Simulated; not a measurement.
# KTmS2, r2SCAN: a self-consistent calculation at fixed positions

Program: an electronic-structure code (development build), plane waves with its own PAW datasets. The cell is disordered. It was generated, and needn't be a real material.

## Input

Lengths are in Å, energies in eV and positions fractional. Keys for the starting density, mixing and convergence are left out.

```yaml
crystal:
  lattice:
    - [5.110109, -0.450647, -0.318274]
    - [-1.213052, 3.888701, -0.237423]
    - [0.257985, 0.110958, 5.399936]
  atoms:
    - { symbol: K, position: [0.981144, 0.741615, 0.512171] }
    - { symbol: Tm, position: [0.660328, 0.146702, 0.014257] }
    - { symbol: S, position: [0.396153, 0.437402, 0.535239] }
    - { symbol: S, position: [0.256437, 0.463364, 0.117682] }
kpoints:
  mp_grid: { grid: [4, 5, 4], shift: [0.0, 0.0, 0.0] }
magnetization:
  spin_polarized: false
scf:
  occupations: { method: fermi_dirac, width: 0.0102 }
  lower_state_search: standard
hamiltonian:
  pseudopotentials: { kind: paw }
  xc: r2scan
basis:
  ecutwfc: 500
```

## Result

- Free energy: -16279.3308 eV per cell, -4069.8327 eV per atom (its zero depends on the PAW datasets)
- Energy extrapolated to zero smearing: -16279.3263 eV per cell
- Valence electrons: 44
- k-points at the start of the run: 42
- Spin: not polarised

Electrons near each atom are the smooth valence density's integral over a sphere (radii in Å: K 1.40, Tm 1.40, S 1.32). The spheres may overlap, only waves up to 11 Å⁻¹ are summed, and the values aren't ionic charges.

| Atom | Electrons |
|---|---|
| K 1 | 7.98 |
| Tm 2 | 20.82 |
| S 3 | 5.29 |
| S 4 | 5.32 |

Long-wave Fourier components of the smooth valence density, as its integral over the cell times exp(-iG·r), in electrons:

| h k l | d, Å | Re | Im |
|---|---|---|---|
| 0 0 1 | 5.396 | 11.4 | -3.32 |
| 1 0 0 | 4.760 | -7.23 | 9.76 |
| 0 1 0 | 3.774 | 3.42 | -10.3 |
| 1 -1 0 | 3.717 | -12.7 | -0.14 |
| 1 0 -1 | 3.640 | -11.8 | 12.7 |
| 1 0 1 | 3.503 | -12.7 | 13.9 |
| 0 1 -1 | 3.189 | 12.4 | -18.1 |
| 1 -1 1 | 3.108 | -16.4 | 9.59 |
| 1 -1 -1 | 3.016 | -20.2 | 6.09 |
| 0 1 1 | 3.004 | 8.58 | -16.9 |
| 0 0 2 | 2.698 | 21.6 | -6.64 |
| 1 1 0 | 2.529 | 4.83 | 20.7 |
| 2 -1 0 | 2.478 | 7.79 | -18.4 |
| 1 0 -2 | 2.387 | -4.64 | 9.59 |

This state isn't known to be the ground state.
